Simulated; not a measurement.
# HgCu2I4, r2SCAN: a self-consistent calculation at fixed positions

Program: an electronic-structure code (development build), plane waves with its own PAW datasets. The cell is strained, with displaced atoms. It was generated, and needn't be a real material.

## Input

Lengths are in Å, energies in eV and positions fractional. Keys for the starting density, mixing and convergence are left out.

```yaml
crystal:
  lattice:
    - [6.190687, 0.076367, -0.012612]
    - [0.076367, 6.078099, 0.161879]
    - [-0.012726, 0.163343, 6.225593]
  atoms:
    - { symbol: Hg, position: [0.014653, 0.966346, 0.982977] }
    - { symbol: Cu, position: [0.025302, 0.520218, 0.48703] }
    - { symbol: Cu, position: [0.48806, 0.982982, 0.497824] }
    - { symbol: I, position: [0.241638, 0.247447, 0.271799] }
    - { symbol: I, position: [0.240016, 0.711497, 0.723234] }
    - { symbol: I, position: [0.750548, 0.752471, 0.270179] }
    - { symbol: I, position: [0.738526, 0.260722, 0.752511] }
kpoints:
  mp_grid: { grid: [3, 3, 3], shift: [0.5, 0.5, 0.0] }
magnetization:
  spin_polarized: false
scf:
  occupations: { method: fermi_dirac, width: 0.1474 }
  lower_state_search: "off"
hamiltonian:
  pseudopotentials: { kind: paw }
  xc: r2scan
basis:
  ecutwfc: 500
```

## Result

- Free energy: -57203.8088 eV per cell, -8171.9727 eV per atom (its zero depends on the PAW datasets)
- Energy extrapolated to zero smearing: -57203.8040 eV per cell
- Valence electrons: 126
- k-points at the start of the run: 14
- Spin: not polarised

Electrons near each atom are the smooth valence density's integral over a sphere (radii in Å: Hg 1.40, Cu 1.40, I 1.40). The spheres may overlap, only waves up to 11 Å⁻¹ are summed, and the values aren't ionic charges.

| Atom | Electrons |
|---|---|
| Hg 1 | 18.60 |
| Cu 2 | 18.66 |
| Cu 3 | 18.40 |
| I 4 | 15.16 |
| I 5 | 15.21 |
| I 6 | 15.19 |
| I 7 | 15.09 |

Long-wave Fourier components of the smooth valence density, as the integral over the cell of the density times exp(-iG·r), in electrons:

| h k l | d, Å | Re | Im |
|---|---|---|---|
| 0 0 1 | 6.219 | -23.9 | 0.23 |
| 1 0 0 | 6.189 | 18.0 | -5.67 |
| 0 1 0 | 6.070 | 13.1 | 7.30 |
| 0 1 1 | 4.464 | 16.0 | -4.40 |
| 1 0 -1 | 4.398 | 15.7 | 5.22 |
| 1 1 0 | 4.389 | -17.1 | 6.88 |
| 1 0 1 | 4.376 | 15.1 | 4.67 |
| 1 -1 0 | 4.280 | -17.7 | -2.48 |
| 0 1 -1 | 4.234 | 14.9 | -1.21 |
| 1 1 1 | 3.646 | 42.1 | 48.4 |
| 1 -1 -1 | 3.595 | 42.8 | 37.1 |
| 1 1 -1 | 3.529 | 49.3 | -48.2 |
| 1 -1 1 | 3.461 | 43.3 | -47.2 |
| 0 0 2 | 3.110 | 1.72 | 7.89 |

This state isn't known to be the ground state.
